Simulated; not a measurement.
# C2CoLi, PBE: a self-consistent calculation at fixed positions

Program: an electronic-structure code (development build), plane waves with its own PAW datasets. The cell is a known structure type with other elements put in, then strained and with its atoms displaced. It was generated, and needn't be a real material.

## Input

Lengths are in Å, energies in eV and positions fractional. Keys for the starting density, mixing and convergence are left out.

```yaml
crystal:
  lattice:
    - [1.369821, 2.390138, 0.025105]
    - [-1.407719, 2.412018, -0.00648]
    - [0.065193, -1.582825, 4.625]
  atoms:
    - { symbol: C, position: [0.299334, 0.186205, 0.673163] }
    - { symbol: C, position: [0.805471, 0.748438, 0.349912] }
    - { symbol: Co, position: [0.968235, 0.019938, 0.981463] }
    - { symbol: Li, position: [0.552376, 0.46264, 0.472161] }
kpoints:
  mp_grid: { grid: [7, 7, 4], shift: [0.0, 0.5, 0.5] }
magnetization:
  spin_polarized: false
scf:
  occupations: { method: fermi_dirac }
  lower_state_search: "off"
hamiltonian:
  pseudopotentials: { kind: paw }
  xc: pbe
basis:
  ecutwfc: 420
```

## Result

- Free energy: -5824.6953 eV per cell, -1456.1738 eV per atom (its zero depends on the PAW datasets)
- Energy extrapolated to zero smearing: -5824.6542 eV per cell
- Valence electrons: 28
- k-points at the start of the run: 98
- Spin: not polarised

Electrons near each atom are the smooth valence density's integral over a sphere (radii in Å: C 1.06, Co 1.39, Li 1.40). The spheres may overlap, only waves up to 11 Å⁻¹ are summed, and the values aren't ionic charges.

| Atom | Electrons |
|---|---|
| C 1 | 3.61 |
| C 2 | 3.61 |
| Co 3 | 16.81 |
| Li 4 | 6.29 |

Long-wave Fourier components of the smooth valence density, as its integral over the cell times exp(-iG·r), in electrons:

| h k l | d, Å | Re | Im |
|---|---|---|---|
| 0 0 1 | 4.630 | 8.94 | 1.53 |
| 0 1 0 | 2.378 | 9.82 | -1.66 |
| 1 1 -1 | 2.362 | 10.3 | -0.04 |
| 1 0 0 | 2.362 | 9.13 | 2.74 |
| 0 0 2 | 2.315 | 10.6 | 3.33 |
| 0 1 -1 | 2.297 | 9.23 | -3.29 |
| 1 1 0 | 2.275 | 9.27 | 1.01 |
| 1 0 -1 | 2.241 | 9.38 | 0.75 |
| 1 0 1 | 1.989 | 12.2 | 1.97 |
| 0 1 1 | 1.971 | 12.4 | 0.73 |
| 1 1 -2 | 1.967 | 12.0 | -2.09 |
| 0 1 -2 | 1.839 | 8.23 | -2.46 |
| 1 1 1 | 1.824 | 8.42 | 1.33 |
| 1 0 -2 | 1.790 | 9.01 | 0.32 |

This state isn't known to be the ground state.
